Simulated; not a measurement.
# Tl2Ba2Zn2, PBEsol: a self-consistent calculation at fixed positions

Program: an electronic-structure code (development build), plane waves with its own PAW datasets. The cell is a known structure type with other elements put in, at an estimated volume. It was generated, and needn't be a real material.

## Input

Lengths are in Å, energies in eV and positions fractional. Keys for the starting density, mixing and convergence are left out.

```yaml
crystal:
  lattice:
    - [2.400009, 4.156934, 0.0]
    - [-2.400009, 4.156934, 0.0]
    - [0.0, 0.0, 10.054603]
  atoms:
    - { symbol: Tl, position: [0.3333, 0.3334, 0.25] }
    - { symbol: Tl, position: [0.6666, 0.6667, 0.75] }
    - { symbol: Ba, position: [0.0, 0.0, 0.0] }
    - { symbol: Ba, position: [0.0, 0.0, 0.5] }
    - { symbol: Zn, position: [0.3333, 0.3334, 0.75] }
    - { symbol: Zn, position: [0.6666, 0.6667, 0.25] }
kpoints:
  mp_grid: { grid: [4, 4, 2], shift: [0.0, 0.0, 0.0] }
magnetization:
  spin_polarized: false
scf:
  occupations: { method: gaussian, width: 0.1148 }
  lower_state_search: "off"
hamiltonian:
  pseudopotentials: { kind: paw }
  xc: pbesol
basis:
  ecutwfc: 420
```

## Result

- Free energy: -40879.7173 eV per cell, -6813.2862 eV per atom (its zero depends on the PAW datasets)
- Energy extrapolated to zero smearing: -40879.6826 eV per cell
- Valence electrons: 70
- k-points at the start of the run: 14
- Spin: not polarised

Electrons near each atom are the smooth valence density's integral over a sphere (radii in Å: Tl 1.40, Ba 1.40, Zn 1.40). The spheres may overlap, only waves up to 11 Å⁻¹ are summed, and the values aren't ionic charges.

| Atom | Electrons |
|---|---|
| Tl 1 | 11.37 |
| Tl 2 | 11.37 |
| Ba 3 | 7.36 |
| Ba 4 | 7.36 |
| Zn 5 | 11.11 |
| Zn 6 | 11.11 |

Long-wave Fourier components of the smooth valence density, as its integral over the cell times exp(-iG·r), in electrons:

| h k l | d, Å | Re | Im |
|---|---|---|---|
| 0 0 2 | 5.027 | -28.3 | 0.00 |
| 0 1 0 | 4.157 | -8.21 | 0.01 |
| 1 0 0 | 4.157 | -8.21 | -0.01 |
| 1 1 0 | 4.157 | -8.20 | 0.00 |
| 0 1 1 | 3.842 | 1.38 | 0.00 |
| 0 1 -1 | 3.842 | -1.38 | 0.00 |
| 1 0 1 | 3.842 | 1.38 | 0.00 |
| 1 0 -1 | 3.842 | -1.38 | 0.00 |
| 1 1 1 | 3.842 | -1.38 | 0.00 |
| 1 1 -1 | 3.842 | 1.38 | 0.00 |
| 0 1 2 | 3.204 | 23.7 | -0.01 |
| 0 1 -2 | 3.204 | 23.7 | -0.01 |
| 1 0 2 | 3.204 | 23.7 | 0.01 |
| 1 0 -2 | 3.204 | 23.7 | 0.01 |

This state isn't known to be the ground state.
